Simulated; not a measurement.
# Br6K4B2Zn2Cl, r2SCAN: a self-consistent calculation at fixed positions

Program: an electronic-structure code (development build), plane waves with its own PAW datasets. The cell is a crystal's, with a point defect. It was generated, and needn't be a real material.

## Input

Lengths are in Å, energies in eV and positions fractional. Keys for the starting density, mixing and convergence are left out.

```yaml
crystal:
  lattice:
    - [5.30222, 3.733659, -0.05122]
    - [5.254559, -3.664992, -0.004997]
    - [1.974583, 0.067103, -8.776228]
  atoms:
    - { symbol: Br, position: [0.914904, 0.565783, 0.919754] }
    - { symbol: Br, position: [0.425209, 0.096827, 0.088197] }
    - { symbol: K, position: [0.988475, 0.001794, 0.009508] }
    - { symbol: B, position: [0.480227, 0.209094, 0.212084] }
    - { symbol: B, position: [0.787486, 0.493228, 0.795918] }
    - { symbol: Zn, position: [0.547087, 0.745386, 0.034485] }
    - { symbol: Zn, position: [0.276318, 0.461666, 0.978963] }
    - { symbol: K, position: [0.494116, 0.15306, 0.684331] }
    - { symbol: K, position: [0.829962, 0.51938, 0.327029] }
    - { symbol: Br, position: [0.490757, 0.632599, 0.78771] }
    - { symbol: Br, position: [0.380083, 0.496758, 0.216313] }
    - { symbol: Br, position: [0.676758, 0.057741, 0.32654] }
    - { symbol: Br, position: [0.940889, 0.328652, 0.65649] }
    - { symbol: K, position: [0.154387, 0.834451, 0.499157] }
    - { symbol: Cl, position: [0.655602, 0.737072, 0.585812] }
kpoints:
  mp_grid: { grid: [3, 3, 2], shift: [0.5, 0.0, 0.5] }
magnetization:
  spin_polarized: false
scf:
  occupations: { method: fermi_dirac }
  lower_state_search: "off"
hamiltonian:
  pseudopotentials: { kind: paw }
  xc: r2scan
basis:
  ecutwfc: 500
```

## Result

- Free energy: -30961.4359 eV per cell, -2064.0957 eV per atom (its zero depends on the PAW datasets)
- Energy extrapolated to zero smearing: -30961.3376 eV per cell
- Valence electrons: 115
- k-points at the start of the run: 9
- Spin: not polarised

Electrons near each atom are the smooth valence density's integral over a sphere (radii in Å: Br 1.40, K 1.40, B 1.15, Zn 1.40, Cl 1.28). The spheres may overlap, only waves up to 11 Å⁻¹ are summed, and the values aren't ionic charges.

| Atom | Electrons |
|---|---|
| Br 1 | 6.70 |
| Br 2 | 6.99 |
| K 3 | 7.86 |
| B 4 | 4.54 |
| B 5 | 4.13 |
| Zn 6 | 11.75 |
| Zn 7 | 11.80 |
| K 8 | 7.88 |
| K 9 | 7.90 |
| Br 10 | 6.95 |
| Br 11 | 6.65 |
| Br 12 | 6.58 |
| Br 13 | 6.57 |
| K 14 | 7.82 |
| Cl 15 | 6.69 |

Long-wave Fourier components of the smooth valence density, as its integral over the cell times exp(-iG·r), in electrons:

| h k l | d, Å | Re | Im |
|---|---|---|---|
| 0 0 1 | 8.765 | 18.5 | 1.39 |
| 1 0 0 | 6.034 | -16.7 | 3.49 |
| 0 1 0 | 5.978 | -12.4 | 8.93 |
| 1 0 1 | 5.336 | -8.82 | -8.38 |
| 0 1 1 | 5.242 | -9.20 | -2.34 |
| 1 1 0 | 5.143 | -7.59 | -2.30 |
| 1 1 1 | 4.947 | 5.73 | 2.23 |
| 0 1 -1 | 4.683 | -8.15 | 5.32 |
| 1 0 -1 | 4.670 | -8.18 | -12.6 |
| 0 0 2 | 4.383 | 14.2 | -6.36 |
| 1 1 -1 | 4.056 | -8.78 | 5.13 |
| 1 0 2 | 3.812 | 3.53 | 0.40 |
| 1 1 2 | 3.781 | 0.90 | 2.66 |
| 0 1 2 | 3.757 | 2.68 | 5.74 |

This state isn't known to be the ground state.
